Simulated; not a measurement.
# Ag3Bi3S6Se, PBE: a self-consistent calculation at fixed positions

Program: an electronic-structure code (development build), plane waves with its own PAW datasets. The cell is a crystal's, with a point defect. It was generated, and needn't be a real material.

## Input

Lengths are in Å, energies in eV and positions fractional. Keys for the starting density, mixing and convergence are left out.

```yaml
crystal:
  lattice:
    - [2.02394, 3.594471, -0.039235]
    - [-2.088348, 3.631658, -0.073542]
    - [0.160664, -0.304921, 19.325869]
  atoms:
    - { symbol: Ag, position: [0.023046, 0.934098, 0.997863] }
    - { symbol: Ag, position: [0.332733, 0.333973, 0.673999] }
    - { symbol: Ag, position: [0.65839, 0.666174, 0.327529] }
    - { symbol: Bi, position: [0.984907, 0.021333, 0.503176] }
    - { symbol: Bi, position: [0.364054, 0.325846, 0.163298] }
    - { symbol: Bi, position: [0.671088, 0.710411, 0.83241] }
    - { symbol: S, position: [0.994484, 0.995346, 0.24961] }
    - { symbol: S, position: [0.995017, 0.013916, 0.747437] }
    - { symbol: S, position: [0.375427, 0.309329, 0.927306] }
    - { symbol: S, position: [0.700412, 0.684115, 0.071887] }
    - { symbol: S, position: [0.371483, 0.283121, 0.396701] }
    - { symbol: S, position: [0.624923, 0.674218, 0.594713] }
    - { symbol: Se, position: [0.962847, 0.010623, 0.886842] }
kpoints:
  mp_grid: { grid: [5, 5, 1], shift: [0.0, 0.5, 0.5] }
magnetization:
  spin_polarized: true
scf:
  occupations: { method: fermi_dirac }
hamiltonian:
  pseudopotentials: { kind: paw }
  xc: pbe
total_charge: -1
basis:
  ecutwfc: 420
```

## Result

- Free energy: -70827.9907 eV per cell, -5448.3070 eV per atom (its zero depends on the PAW datasets)
- Energy extrapolated to zero smearing: -70827.9126 eV per cell
- Valence electrons: 155
- k-points at the start of the run: 13
- Spin: collinear, with every site's spin moment under 0.01 μB

Electrons near each atom are the smooth valence density's integral over a sphere (radii in Å: Ag 1.40, Bi 1.40, S 1.32, Se 1.40). The spheres may overlap, only waves up to 11 Å⁻¹ are summed, and the values aren't ionic charges.

| Atom | Electrons |
|---|---|
| Ag 1 | 18.37 |
| Ag 2 | 17.92 |
| Ag 3 | 17.95 |
| Bi 4 | 12.58 |
| Bi 5 | 12.64 |
| Bi 6 | 13.05 |
| S 7 | 5.22 |
| S 8 | 5.31 |
| S 9 | 5.58 |
| S 10 | 5.26 |
| S 11 | 5.18 |
| S 12 | 5.18 |
| Se 13 | 15.96 |

Long-wave Fourier components of the smooth valence density, as its integral over the cell times exp(-iG·r), in electrons:

| h k l | d, Å | Re | Im |
|---|---|---|---|
| 0 0 1 | 19.317 | 14.5 | 10.9 |
| 0 0 2 | 9.658 | -0.67 | 14.9 |
| 0 0 3 | 6.439 | 11.0 | 12.4 |
| 0 0 4 | 4.829 | -9.14 | 3.06 |
| 0 0 5 | 3.863 | -14.6 | -1.06 |
| 1 1 0 | 3.611 | 11.0 | 7.77 |
| 0 1 0 | 3.600 | 15.3 | 3.93 |
| 1 1 -1 | 3.570 | 22.2 | 2.75 |
| 0 1 -1 | 3.558 | 8.82 | -2.84 |
| 1 0 0 | 3.546 | 8.22 | 3.37 |
| 1 1 1 | 3.530 | 4.28 | 13.9 |
| 0 1 1 | 3.521 | 22.2 | 15.7 |
| 1 0 -1 | 3.489 | 9.50 | -8.87 |
| 1 0 1 | 3.487 | 21.8 | 9.70 |

This state isn't known to be the ground state.
